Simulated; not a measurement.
# P6Sr, PBE: a self-consistent calculation at fixed positions

Program: an electronic-structure code (development build), plane waves with its own PAW datasets. The system is an isolated atom, molecule or cluster in a periodic box.

## Input

Lengths are in Å, energies in eV and positions fractional. Keys for the starting density, mixing and convergence are left out.

```yaml
crystal:
  lattice:
    - [14.888987, 0.0, 0.0]
    - [0.0, 13.709358, 0.0]
    - [0.0, 0.0, 14.059282]
  atoms:
    - { symbol: P, position: [0.677566839, 0.558196478, 0.598876512] }
    - { symbol: P, position: [0.383483544, 0.649822902, 0.607204314] }
    - { symbol: P, position: [0.565988658, 0.639363464, 0.341461488] }
    - { symbol: P, position: [0.438613833, 0.36227536, 0.658538512] }
    - { symbol: P, position: [0.618760573, 0.350177098, 0.398195939] }
    - { symbol: Sr, position: [0.500610472, 0.50121276, 0.500901032] }
    - { symbol: P, position: [0.322433161, 0.446642241, 0.400372421] }
kpoints:
  mp_grid: { grid: [1, 1, 1], shift: [0.0, 0.0, 0.0] }
magnetization:
  spin_polarized: false
scf:
  occupations: { method: fermi_dirac }
  lower_state_search: "off"
hamiltonian:
  pseudopotentials: { kind: paw }
  xc: pbe
basis:
  ecutwfc: 420
```

## Result

- Free energy: -8057.7988 eV per cell, -1151.1141 eV per atom (its zero depends on the PAW datasets)
- Energy extrapolated to zero smearing: -8057.4350 eV per cell
- Valence electrons: 40
- k-points at the start of the run: 1
- Spin: not polarised

Electrons near each atom are the smooth valence density's integral over a sphere (radii in Å: P 1.39, Sr 1.40). The spheres may overlap, only waves up to 11 Å⁻¹ are summed, and the values aren't ionic charges.

| Atom | Electrons |
|---|---|
| P 1 | 3.74 |
| P 2 | 3.74 |
| P 3 | 3.74 |
| P 4 | 3.74 |
| P 5 | 3.74 |
| Sr 6 | 8.08 |
| P 7 | 3.74 |

Long-wave Fourier components of the smooth valence density, as its integral over the cell times exp(-iG·r), in electrons:

| h k l | d, Å | Re | Im |
|---|---|---|---|
| 1 0 0 | 14.889 | -29.6 | 0.21 |
| 0 0 1 | 14.059 | -29.9 | 0.17 |
| 0 1 0 | 13.709 | -30.1 | 0.24 |
| 1 0 1 | 10.222 | 24.2 | -0.42 |
| 1 0 -1 | 10.222 | 20.2 | -0.01 |
| 1 1 0 | 10.085 | 21.6 | -0.23 |
| 1 -1 0 | 10.085 | 22.7 | 0.06 |
| 0 1 1 | 9.815 | 22.9 | -0.23 |
| 0 1 -1 | 9.815 | 23.8 | -0.01 |
| 1 1 1 | 8.195 | -18.4 | 0.40 |
| 1 1 -1 | 8.195 | -16.6 | -0.04 |
| 1 -1 1 | 8.195 | -15.7 | 0.11 |
| 1 -1 -1 | 8.195 | -18.7 | -0.06 |
| 2 0 0 | 7.444 | 9.91 | -0.24 |

This state isn't known to be the ground state.
